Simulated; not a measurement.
# W4F, LDA: a self-consistent calculation at fixed positions

Program: an electronic-structure code (development build), plane waves with its own PAW datasets. The cell is a crystal's, with a point defect. It was generated, and needn't be a real material.

## Input

Lengths are in Å, energies in eV and positions fractional. Keys for the starting density, mixing and convergence are left out.

```yaml
crystal:
  lattice:
    - [-0.003263, 3.370125, 3.374871]
    - [5.063318, -1.685231, 1.682709]
    - [1.687738, 1.681917, -1.685921]
  atoms:
    - { symbol: W, position: [0.002278, 0.996423, 0.002364] }
    - { symbol: W, position: [0.00509, 0.500624, 0.509544] }
    - { symbol: W, position: [0.499431, 0.253973, 0.259221] }
    - { symbol: W, position: [0.495602, 0.75104, 0.75072] }
    - { symbol: F, position: [0.111337, 0.698732, 0.883032] }
kpoints:
  mp_grid: { grid: [4, 3, 6], shift: [0.0, 0.5, 0.5] }
magnetization:
  spin_polarized: false
scf:
  occupations: { method: methfessel_paxton, width: 0.0187 }
  lower_state_search: "off"
hamiltonian:
  pseudopotentials: { kind: paw }
  xc: lda
basis:
  ecutwfc: 420
```

## Result

- Free energy: -41304.5939 eV per cell, -8260.9188 eV per atom (its zero depends on the PAW datasets)
- Energy extrapolated to zero smearing: -41304.5939 eV per cell
- Valence electrons: 63
- k-points at the start of the run: 36
- Spin: not polarised

Electrons near each atom are the smooth valence density's integral over a sphere (radii in Å: W 1.40, F 0.96). The spheres may overlap, only waves up to 11 Å⁻¹ are summed, and the values aren't ionic charges.

| Atom | Electrons |
|---|---|
| W 1 | 12.73 |
| W 2 | 13.11 |
| W 3 | 12.24 |
| W 4 | 12.65 |
| F 5 | 7.26 |

Long-wave Fourier components of the smooth valence density, as its integral over the cell times exp(-iG·r), in electrons:

| h k l | d, Å | Re | Im |
|---|---|---|---|
| 0 1 0 | 5.508 | -2.18 | 6.24 |
| 1 0 0 | 4.769 | 4.62 | -4.70 |
| 1 -1 0 | 3.606 | -4.76 | -2.95 |
| 1 1 0 | 3.605 | 2.42 | 5.51 |
| 0 0 1 | 2.873 | 3.31 | 3.75 |
| 0 2 0 | 2.754 | -3.85 | -2.26 |
| 0 1 1 | 2.754 | -4.19 | 2.64 |
| 1 0 -1 | 2.463 | 0.74 | -4.68 |
| 1 0 1 | 2.459 | 4.98 | 0.54 |
| 1 -1 -1 | 2.387 | 16.8 | 1.57 |
| 1 -2 0 | 2.385 | 20.3 | 4.43 |
| 2 0 0 | 2.385 | 22.0 | -4.55 |
| 1 2 0 | 2.385 | 16.8 | 0.04 |
| 1 1 1 | 2.383 | 19.6 | 3.32 |

This state isn't known to be the ground state.
